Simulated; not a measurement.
# AuAgCs2Cl6, a composed functional: a self-consistent calculation at fixed positions

Program: an electronic-structure code (development build), plane waves with its own PAW datasets. The cell is a slab in vacuum. It was generated, and needn't be a real material.

## Input

Lengths are in Å, energies in eV and positions fractional. Keys for the starting density, mixing and convergence are left out.

```yaml
crystal:
  lattice:
    - [7.34295, 0.0, 0.0]
    - [-0.091202, -7.325979, 0.0]
    - [0.0, 0.0, 12.596962]
  atoms:
    - { symbol: Au, position: [0.404125, 0.415488, 0.334563] }
    - { symbol: Ag, position: [0.904335, 0.902887, 0.334576] }
    - { symbol: Cs, position: [0.394947, 0.888966, 0.11198] }
    - { symbol: Cs, position: [0.899245, 0.392427, 0.123494] }
    - { symbol: Cl, position: [0.4011, 0.384498, 0.091853] }
    - { symbol: Cl, position: [0.883833, 0.884982, 0.157825] }
    - { symbol: Cl, position: [0.604823, 0.634519, 0.334106] }
    - { symbol: Cl, position: [0.189311, 0.626557, 0.334882] }
    - { symbol: Cl, position: [0.177222, 0.167655, 0.336493] }
    - { symbol: Cl, position: [0.615114, 0.184083, 0.331882] }
kpoints:
  mp_grid: { grid: [3, 3, 1], shift: [0.5, 0.0, 0.0] }
magnetization:
  spin_polarized: false
scf:
  occupations: { method: fermi_dirac }
  lower_state_search: "off"
hamiltonian:
  pseudopotentials: { kind: paw }
  xc: { exchange: { rpbe: 0.44, rpw86: 0.56 }, correlation: pbe }
basis:
  ecutwfc: 420
```

## Result

- Free energy: -38779.7079 eV per cell, -3877.9708 eV per atom (its zero depends on the PAW datasets)
- Energy extrapolated to zero smearing: -38779.7038 eV per cell
- Valence electrons: 98
- k-points at the start of the run: 5
- Spin: not polarised

Electrons near each atom are the smooth valence density's integral over a sphere (radii in Å: Au 1.40, Ag 1.40, Cs 1.40, Cl 1.28). The spheres may overlap, only waves up to 11 Å⁻¹ are summed, and the values aren't ionic charges.

| Atom | Electrons |
|---|---|
| Au 1 | 18.07 |
| Ag 2 | 17.94 |
| Cs 3 | 6.66 |
| Cs 4 | 6.66 |
| Cl 5 | 6.18 |
| Cl 6 | 6.29 |
| Cl 7 | 6.34 |
| Cl 8 | 6.30 |
| Cl 9 | 6.19 |
| Cl 10 | 6.24 |

Long-wave Fourier components of the smooth valence density, as the integral over the cell of the density times exp(-iG·r), in electrons:

| h k l | d, Å | Re | Im |
|---|---|---|---|
| 0 0 1 | 12.597 | -10.7 | -75.7 |
| 1 0 0 | 7.342 | -4.87 | -3.13 |
| 0 1 0 | 7.326 | -3.72 | -0.86 |
| 1 0 1 | 6.343 | -1.07 | 2.81 |
| 1 0 -1 | 6.343 | 1.13 | -1.53 |
| 0 1 1 | 6.333 | 0.81 | 1.18 |
| 0 1 -1 | 6.333 | 0.04 | -2.45 |
| 0 0 2 | 6.298 | -26.9 | 25.8 |
| 1 -1 0 | 5.219 | 32.3 | 1.38 |
| 1 1 0 | 5.154 | 12.7 | 29.4 |
| 1 -1 1 | 4.821 | -15.4 | -28.3 |
| 1 -1 -1 | 4.821 | -17.9 | 26.6 |
| 1 0 2 | 4.781 | 0.46 | -4.95 |
| 1 0 -2 | 4.781 | -5.16 | 0.39 |

This state isn't known to be the ground state.
